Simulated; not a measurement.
# Sn4Sb8, PBE: a self-consistent calculation at fixed positions

Program: an electronic-structure code (development build), plane waves with its own PAW datasets. The cell is a known structure type with other elements put in, at an estimated volume. It was generated, and needn't be a real material.

## Input

Lengths are in Å, energies in eV and positions fractional. Keys for the starting density, mixing and convergence are left out.

```yaml
crystal:
  lattice:
    - [6.779399, 0.0, 0.0]
    - [0.0, 6.779399, 0.0]
    - [0.0, 0.0, 6.779399]
  atoms:
    - { symbol: Sn, position: [0.0, 0.0, 0.0] }
    - { symbol: Sn, position: [0.5, 0.0, 0.5] }
    - { symbol: Sn, position: [0.5, 0.5, 0.0] }
    - { symbol: Sn, position: [0.0, 0.5, 0.5] }
    - { symbol: Sb, position: [0.371, 0.371, 0.371] }
    - { symbol: Sb, position: [0.129, 0.629, 0.871] }
    - { symbol: Sb, position: [0.871, 0.129, 0.629] }
    - { symbol: Sb, position: [0.629, 0.871, 0.129] }
    - { symbol: Sb, position: [0.629, 0.629, 0.629] }
    - { symbol: Sb, position: [0.871, 0.371, 0.129] }
    - { symbol: Sb, position: [0.129, 0.871, 0.371] }
    - { symbol: Sb, position: [0.371, 0.129, 0.871] }
kpoints:
  mp_grid: { grid: [3, 3, 3], shift: [0.5, 0.5, 0.5] }
magnetization:
  spin_polarized: false
scf:
  occupations: { method: fermi_dirac }
  lower_state_search: "off"
hamiltonian:
  pseudopotentials: { kind: paw }
  xc: pbe
basis:
  ecutwfc: 420
```

## Result

- Free energy: -75968.2479 eV per cell, -6330.6873 eV per atom (its zero depends on the PAW datasets)
- Energy extrapolated to zero smearing: -75968.1482 eV per cell
- Valence electrons: 176
- k-points at the start of the run: 4
- Spin: not polarised

Electrons near each atom are the smooth valence density's integral over a sphere (radii in Å: Sn 1.40, Sb 1.40). The spheres may overlap, only waves up to 11 Å⁻¹ are summed, and the values aren't ionic charges.

| Atom | Electrons |
|---|---|
| Sn 1 | 12.46 |
| Sn 2 | 12.46 |
| Sn 3 | 12.46 |
| Sn 4 | 12.46 |
| Sb 5 | 13.18 |
| Sb 6 | 13.18 |
| Sb 7 | 13.18 |
| Sb 8 | 13.18 |
| Sb 9 | 13.18 |
| Sb 10 | 13.18 |
| Sb 11 | 13.18 |
| Sb 12 | 13.18 |

Long-wave Fourier components of the smooth valence density, as its integral over the cell times exp(-iG·r), in electrons:

| h k l | d, Å | Re | Im |
|---|---|---|---|
| 1 1 1 | 3.914 | 11.5 | 0.00 |
| 1 1 -1 | 3.914 | 11.5 | 0.00 |
| 1 -1 1 | 3.914 | 11.5 | 0.00 |
| 1 -1 -1 | 3.914 | 11.5 | 0.00 |
| 0 0 2 | 3.390 | 32.0 | 0.00 |
| 0 2 0 | 3.390 | 32.0 | 0.00 |
| 2 0 0 | 3.390 | 32.0 | 0.00 |
| 0 2 1 | 3.032 | 51.8 | 0.00 |
| 0 2 -1 | 3.032 | -51.8 | 0.00 |
| 1 0 2 | 3.032 | 51.8 | 0.00 |
| 1 0 -2 | 3.032 | -51.8 | 0.00 |
| 2 1 0 | 3.032 | 51.8 | 0.00 |
| 2 -1 0 | 3.032 | -51.8 | 0.00 |
| 1 1 2 | 2.768 | -33.0 | 0.00 |

This state isn't known to be the ground state.
